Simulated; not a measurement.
# BaP2O8Zr, r2SCAN: a self-consistent calculation at fixed positions

Program: an electronic-structure code (development build), plane waves with its own PAW datasets. The cell is a crystal's, with a point defect. It was generated, and needn't be a real material.

## Input

Lengths are in Å, energies in eV and positions fractional. Keys for the starting density, mixing and convergence are left out.

```yaml
crystal:
  lattice:
    - [5.212651, -0.001299, -0.025499]
    - [-2.60745, 4.432812, 0.057456]
    - [-0.038222, 0.077383, 7.666173]
  atoms:
    - { symbol: Ba, position: [0.002065, 0.005787, 0.001372] }
    - { symbol: P, position: [0.338324, 0.673152, 0.727117] }
    - { symbol: O, position: [0.673307, 0.342587, 0.267363] }
    - { symbol: O, position: [0.345239, 0.675397, 0.931278] }
    - { symbol: P, position: [0.666401, 0.333303, 0.074011] }
    - { symbol: Zr, position: [0.006102, 0.005689, 0.504957] }
    - { symbol: O, position: [0.173219, 0.343146, 0.668226] }
    - { symbol: O, position: [0.646302, 0.825759, 0.663965] }
    - { symbol: O, position: [0.174576, 0.817083, 0.671706] }
    - { symbol: O, position: [0.347063, 0.181463, 0.335812] }
    - { symbol: O, position: [0.823504, 0.651922, 0.331194] }
    - { symbol: O, position: [0.81046, 0.161987, 0.333619] }
kpoints:
  mp_grid: { grid: [4, 4, 3], shift: [0.5, 0.0, 0.0] }
magnetization:
  spin_polarized: false
scf:
  occupations: { method: gaussian, width: 0.2209 }
  lower_state_search: "off"
hamiltonian:
  pseudopotentials: { kind: paw }
  xc: r2scan
basis:
  ecutwfc: 500
```

## Result

- Free energy: -16221.2793 eV per cell, -1351.7733 eV per atom (its zero depends on the PAW datasets)
- Energy extrapolated to zero smearing: -16221.2239 eV per cell
- Valence electrons: 80
- k-points at the start of the run: 24
- Spin: not polarised

Electrons near each atom are the smooth valence density's integral over a sphere (radii in Å: Ba 1.40, P 1.39, O 0.95, Zr 1.40). The spheres may overlap, only waves up to 11 Å⁻¹ are summed, and the values aren't ionic charges.

| Atom | Electrons |
|---|---|
| Ba 1 | 7.37 |
| P 2 | 10.60 |
| O 3 | 6.05 |
| O 4 | 5.85 |
| P 5 | 5.98 |
| Zr 6 | 10.63 |
| O 7 | 6.02 |
| O 8 | 6.09 |
| O 9 | 6.11 |
| O 10 | 5.70 |
| O 11 | 5.72 |
| O 12 | 5.70 |

Long-wave Fourier components of the smooth valence density, as the integral over the cell of the density times exp(-iG·r), in electrons:

| h k l | d, Å | Re | Im |
|---|---|---|---|
| 0 0 1 | 7.665 | -11.5 | -0.65 |
| 1 -1 0 | 4.494 | 9.60 | 0.74 |
| 1 0 0 | 4.492 | 8.56 | -0.26 |
| 0 1 0 | 4.431 | 9.56 | 0.25 |
| 1 -1 -1 | 3.909 | 10.2 | 1.63 |
| 1 0 1 | 3.879 | 10.7 | -0.97 |
| 1 0 -1 | 3.873 | -24.8 | -2.71 |
| 0 1 1 | 3.870 | -24.3 | 3.47 |
| 1 -1 1 | 3.845 | -24.6 | 2.31 |
| 0 0 2 | 3.832 | -4.72 | 1.41 |
| 0 1 -1 | 3.803 | 9.97 | 1.32 |
| 1 -1 -2 | 2.943 | 3.96 | 5.18 |
| 0 1 2 | 2.928 | 12.5 | 1.74 |
| 1 0 2 | 2.918 | 3.46 | -5.76 |

This state isn't known to be the ground state.
